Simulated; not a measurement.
# Na2O8V2Ca2, r2SCAN: a self-consistent calculation at fixed positions

Program: an electronic-structure code (development build), plane waves with its own PAW datasets. The cell matches entry 1542196 of the Crystallography Open Database, at 1.044 times its volume per atom.

## Input

Lengths are in Å, energies in eV and positions fractional. Keys for the starting density, mixing and convergence are left out.

```yaml
crystal:
  lattice:
    - [2.97228234, 4.69427867, 0.0]
    - [2.97228234, -4.69427867, 0.0]
    - [0.0, 0.0, -7.22680524]
  atoms:
    - { symbol: Na, position: [0.5, 0.5, 0.0] }
    - { symbol: Na, position: [0.5, 0.5, 0.5] }
    - { symbol: O, position: [0.25, 0.75, 0.44] }
    - { symbol: O, position: [0.75, 0.25, 0.94] }
    - { symbol: O, position: [0.75, 0.25, 0.56] }
    - { symbol: O, position: [0.25, 0.75, 0.06] }
    - { symbol: O, position: [0.71, 0.82, 0.75] }
    - { symbol: O, position: [0.29, 0.18, 0.25] }
    - { symbol: O, position: [0.82, 0.71, 0.25] }
    - { symbol: O, position: [0.18, 0.29, 0.75] }
    - { symbol: V, position: [0.848, 0.152, 0.75] }
    - { symbol: V, position: [0.152, 0.848, 0.25] }
    - { symbol: Ca, position: [0.17, 0.83, 0.75] }
    - { symbol: Ca, position: [0.83, 0.17, 0.25] }
kpoints:
  mp_grid: { grid: [4, 4, 3], shift: [0.0, 0.0, 0.5] }
magnetization:
  spin_polarized: false
scf:
  occupations: { method: fermi_dirac }
  lower_state_search: "off"
hamiltonian:
  pseudopotentials: { kind: paw }
  xc: r2scan
basis:
  ecutwfc: 500
```

## Result

- Free energy: -17020.2477 eV per cell, -1215.7320 eV per atom (its zero depends on the PAW datasets)
- Energy extrapolated to zero smearing: -17020.2477 eV per cell
- Valence electrons: 112
- k-points at the start of the run: 14
- Spin: not polarised

Electrons near each atom are the smooth valence density's integral over a sphere (radii in Å: Na 1.40, O 0.95, V 1.40, Ca 1.40). The spheres may overlap, only waves up to 11 Å⁻¹ are summed, and the values aren't ionic charges.

| Atom | Electrons |
|---|---|
| Na 1 | 8.34 |
| Na 2 | 8.34 |
| O 3 | 5.79 |
| O 4 | 5.79 |
| O 5 | 5.79 |
| O 6 | 5.79 |
| O 7 | 5.77 |
| O 8 | 5.77 |
| O 9 | 5.77 |
| O 10 | 5.77 |
| V 11 | 15.69 |
| V 12 | 15.69 |
| Ca 13 | 8.35 |
| Ca 14 | 8.35 |

Long-wave Fourier components of the smooth valence density, as its integral over the cell times exp(-iG·r), in electrons:

| h k l | d, Å | Re | Im |
|---|---|---|---|
| 0 1 0 | 5.022 | 5.83 | 0.00 |
| 1 0 0 | 5.022 | 5.83 | 0.00 |
| 1 -1 0 | 4.694 | -4.40 | 0.00 |
| 0 1 1 | 4.124 | 12.3 | 0.00 |
| 0 1 -1 | 4.124 | -12.3 | 0.00 |
| 1 0 1 | 4.124 | -12.3 | 0.00 |
| 1 0 -1 | 4.124 | 12.3 | 0.00 |
| 1 -1 1 | 3.937 | -20.0 | 0.00 |
| 1 -1 -1 | 3.937 | 20.0 | 0.00 |
| 0 0 2 | 3.613 | -22.0 | 0.00 |
| 1 1 0 | 2.972 | 41.0 | 0.00 |
| 0 1 2 | 2.933 | -29.5 | 0.00 |
| 0 1 -2 | 2.933 | -29.5 | 0.00 |
| 1 0 2 | 2.933 | -29.5 | 0.00 |

This state isn't known to be the ground state.
